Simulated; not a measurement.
# PrB2, PBE: a self-consistent calculation at fixed positions

Program: an electronic-structure code (development build), plane waves with its own PAW datasets. The cell is a known structure type with other elements put in, then strained and with its atoms displaced. It was generated, and needn't be a real material.

## Input

Lengths are in Å, energies in eV and positions fractional. Keys for the starting density, mixing and convergence are left out.

```yaml
crystal:
  lattice:
    - [1.727285, 3.097318, -0.05346]
    - [-1.702443, 3.082975, -0.051979]
    - [-0.00173, -0.071095, 3.805885]
  atoms:
    - { symbol: Pr, position: [0.955444, 0.037694, 0.007749] }
    - { symbol: B, position: [0.306184, 0.32117, 0.441848] }
    - { symbol: B, position: [0.722048, 0.703268, 0.515125] }
kpoints:
  mp_grid: { grid: [6, 6, 5], shift: [0.0, 0.5, 0.5] }
magnetization:
  spin_polarized: false
scf:
  occupations: { method: fermi_dirac }
  lower_state_search: "off"
hamiltonian:
  pseudopotentials: { kind: paw }
  xc: pbe
basis:
  ecutwfc: 420
```

## Result

- Free energy: -7246.6152 eV per cell, -2415.5384 eV per atom (its zero depends on the PAW datasets)
- Energy extrapolated to zero smearing: -7246.4897 eV per cell
- Valence electrons: 19
- k-points at the start of the run: 90
- Spin: not polarised

Electrons near each atom are the smooth valence density's integral over a sphere (radii in Å: Pr 1.40, B 1.15). The spheres may overlap, only waves up to 11 Å⁻¹ are summed, and the values aren't ionic charges.

| Atom | Electrons |
|---|---|
| Pr 1 | 10.63 |
| B 2 | 2.87 |
| B 3 | 2.85 |

Long-wave Fourier components of the smooth valence density, as its integral over the cell times exp(-iG·r), in electrons:

| h k l | d, Å | Re | Im |
|---|---|---|---|
| 0 0 1 | 3.804 | 3.87 | -0.89 |
| 1 1 0 | 3.088 | 3.43 | 0.66 |
| 1 0 0 | 3.009 | 4.65 | 1.64 |
| 0 1 0 | 2.988 | 4.36 | -1.22 |
| 1 1 -1 | 2.441 | 4.94 | -0.01 |
| 1 0 -1 | 2.381 | 4.28 | 0.96 |
| 0 1 -1 | 2.369 | 4.53 | -0.90 |
| 1 1 1 | 2.357 | 5.14 | -0.07 |
| 1 0 1 | 2.340 | 3.41 | 0.81 |
| 0 1 1 | 2.331 | 3.52 | -0.95 |
| 0 0 2 | 1.902 | 2.48 | -0.03 |
| 2 1 0 | 1.772 | 1.71 | 0.36 |
| 1 2 0 | 1.759 | 1.76 | -0.35 |
| 1 -1 0 | 1.715 | 1.34 | 0.61 |

This state isn't known to be the ground state.
